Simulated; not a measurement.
# O6Ba2MoMn, PBE: a self-consistent calculation at fixed positions

Program: an electronic-structure code (development build), plane waves with its own PAW datasets. The cell is disordered. It was generated, and needn't be a real material.

## Input

Lengths are in Å, energies in eV and positions fractional. Keys for the starting density, mixing and convergence are left out.

```yaml
crystal:
  lattice:
    - [4.93, 0.258829, -0.667051]
    - [-0.130035, 5.776121, 0.637893]
    - [-0.07099, -0.373344, 4.892284]
  atoms:
    - { symbol: O, position: [0.034515, 0.187224, 0.48517] }
    - { symbol: O, position: [0.107807, 0.563904, 0.88569] }
    - { symbol: O, position: [0.348505, 0.765128, 0.143032] }
    - { symbol: O, position: [0.069977, 0.251131, 0.048794] }
    - { symbol: O, position: [0.992972, 0.006586, 0.227954] }
    - { symbol: O, position: [0.765229, 0.593581, 0.776164] }
    - { symbol: Ba, position: [0.486624, 0.230103, 0.801844] }
    - { symbol: Ba, position: [0.834364, 0.57577, 0.286991] }
    - { symbol: Mo, position: [0.374114, 0.742313, 0.59407] }
    - { symbol: Mn, position: [0.966, 0.908868, 0.81474] }
kpoints:
  mp_grid: { grid: [4, 3, 4], shift: [0.0, 0.0, 0.0] }
magnetization:
  spin_polarized: false
scf:
  occupations: { method: methfessel_paxton, width: 0.0409 }
  lower_state_search: "off"
hamiltonian:
  pseudopotentials: { kind: paw }
  xc: pbe
basis:
  ecutwfc: 420
```

## Result

- Free energy: -24145.2428 eV per cell, -2414.5243 eV per atom (its zero depends on the PAW datasets)
- Energy extrapolated to zero smearing: -24145.2427 eV per cell
- Valence electrons: 85
- k-points at the start of the run: 26
- Spin: not polarised

Electrons near each atom are the smooth valence density's integral over a sphere (radii in Å: O 0.95, Ba 1.40, Mo 1.40, Mn 1.40). The spheres may overlap, only waves up to 11 Å⁻¹ are summed, and the values aren't ionic charges.

| Atom | Electrons |
|---|---|
| O 1 | 5.51 |
| O 2 | 5.53 |
| O 3 | 5.50 |
| O 4 | 5.47 |
| O 5 | 5.49 |
| O 6 | 5.67 |
| Ba 7 | 7.52 |
| Ba 8 | 7.61 |
| Mo 9 | 12.51 |
| Mn 10 | 14.51 |

Long-wave Fourier components of the smooth valence density, as its integral over the cell times exp(-iG·r), in electrons:

| h k l | d, Å | Re | Im |
|---|---|---|---|
| 0 1 0 | 5.808 | 3.54 | 15.0 |
| 1 0 0 | 4.923 | 18.7 | -5.67 |
| 0 0 1 | 4.847 | 5.30 | 14.8 |
| 1 1 0 | 3.793 | 11.8 | -8.05 |
| 0 1 1 | 3.791 | -5.87 | -1.34 |
| 1 0 -1 | 3.751 | 9.60 | 2.07 |
| 1 -1 0 | 3.719 | 7.18 | 1.59 |
| 0 1 -1 | 3.656 | 6.68 | -3.48 |
| 1 0 1 | 3.217 | 7.09 | -0.14 |
| 1 -1 -1 | 3.170 | -4.07 | -8.23 |
| 1 1 -1 | 3.133 | 8.91 | 8.21 |
| 0 2 0 | 2.904 | -6.99 | -4.28 |
| 1 1 1 | 2.861 | -14.4 | 10.8 |
| 1 -1 1 | 2.771 | 9.12 | -0.91 |

This state isn't known to be the ground state.
